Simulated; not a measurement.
# Bi2Cl4Cu2S2, BLYP: a self-consistent calculation at fixed positions

Program: an electronic-structure code (development build), plane waves with its own PAW datasets. The cell is strained, with displaced atoms. It was generated, and needn't be a real material.

## Input

Lengths are in Å, energies in eV and positions fractional. Keys for the starting density, mixing and convergence are left out.

```yaml
crystal:
  lattice:
    - [3.964348, -0.032372, -0.009123]
    - [2.034317, -6.271112, 0.041456]
    - [0.01976, 0.061882, -8.732428]
  atoms:
    - { symbol: Bi, position: [0.311082, 0.394827, 0.755614] }
    - { symbol: Bi, position: [0.702463, 0.593108, 0.245403] }
    - { symbol: Cl, position: [0.3461, 0.280734, 0.435538] }
    - { symbol: Cl, position: [0.652816, 0.696257, 0.939862] }
    - { symbol: Cl, position: [0.635244, 0.710598, 0.562774] }
    - { symbol: Cl, position: [0.330358, 0.29786, 0.066025] }
    - { symbol: Cu, position: [0.998772, 0.002053, 0.49777] }
    - { symbol: Cu, position: [0.99206, 0.997622, 2.8e-05] }
    - { symbol: S, position: [0.932167, 0.138942, 0.747014] }
    - { symbol: S, position: [0.060905, 0.87295, 0.252947] }
kpoints:
  mp_grid: { grid: [5, 3, 2], shift: [0.0, 0.0, 0.0] }
magnetization:
  spin_polarized: false
scf:
  occupations: { method: cold, width: 0.2869 }
  lower_state_search: "off"
hamiltonian:
  pseudopotentials: { kind: paw }
  xc: blyp
basis:
  ecutwfc: 420
```

## Result

- Free energy: -44275.8172 eV per cell, -4427.5817 eV per atom (its zero depends on the PAW datasets)
- Energy extrapolated to zero smearing: -44275.8172 eV per cell
- Valence electrons: 108
- k-points at the start of the run: 16
- Spin: not polarised

Electrons near each atom are the smooth valence density's integral over a sphere (radii in Å: Bi 1.40, Cl 1.28, Cu 1.40, S 1.32). The spheres may overlap, only waves up to 11 Å⁻¹ are summed, and the values aren't ionic charges.

| Atom | Electrons |
|---|---|
| Bi 1 | 12.67 |
| Bi 2 | 12.61 |
| Cl 3 | 6.21 |
| Cl 4 | 6.21 |
| Cl 5 | 6.20 |
| Cl 6 | 6.21 |
| Cu 7 | 18.42 |
| Cu 8 | 18.30 |
| S 9 | 5.47 |
| S 10 | 5.41 |

Long-wave Fourier components of the smooth valence density, as its integral over the cell times exp(-iG·r), in electrons:

| h k l | d, Å | Re | Im |
|---|---|---|---|
| 0 0 1 | 8.732 | 0.65 | -0.55 |
| 0 1 0 | 6.254 | 15.5 | -1.09 |
| 0 1 -1 | 5.120 | -13.4 | 0.59 |
| 0 1 1 | 5.050 | 10.0 | 0.34 |
| 0 0 2 | 4.366 | 18.2 | 0.40 |
| 1 1 0 | 3.797 | 21.4 | -0.04 |
| 1 0 0 | 3.761 | 21.6 | 0.76 |
| 0 1 -2 | 3.604 | 37.7 | 0.49 |
| 0 1 2 | 3.556 | 39.0 | 1.44 |
| 1 1 1 | 3.482 | -9.79 | 1.51 |
| 1 1 -1 | 3.482 | 9.13 | 0.84 |
| 1 0 1 | 3.465 | 9.27 | -0.47 |
| 1 0 -1 | 3.443 | -8.54 | 1.86 |
| 0 2 0 | 3.127 | 21.6 | -0.07 |

This state isn't known to be the ground state.
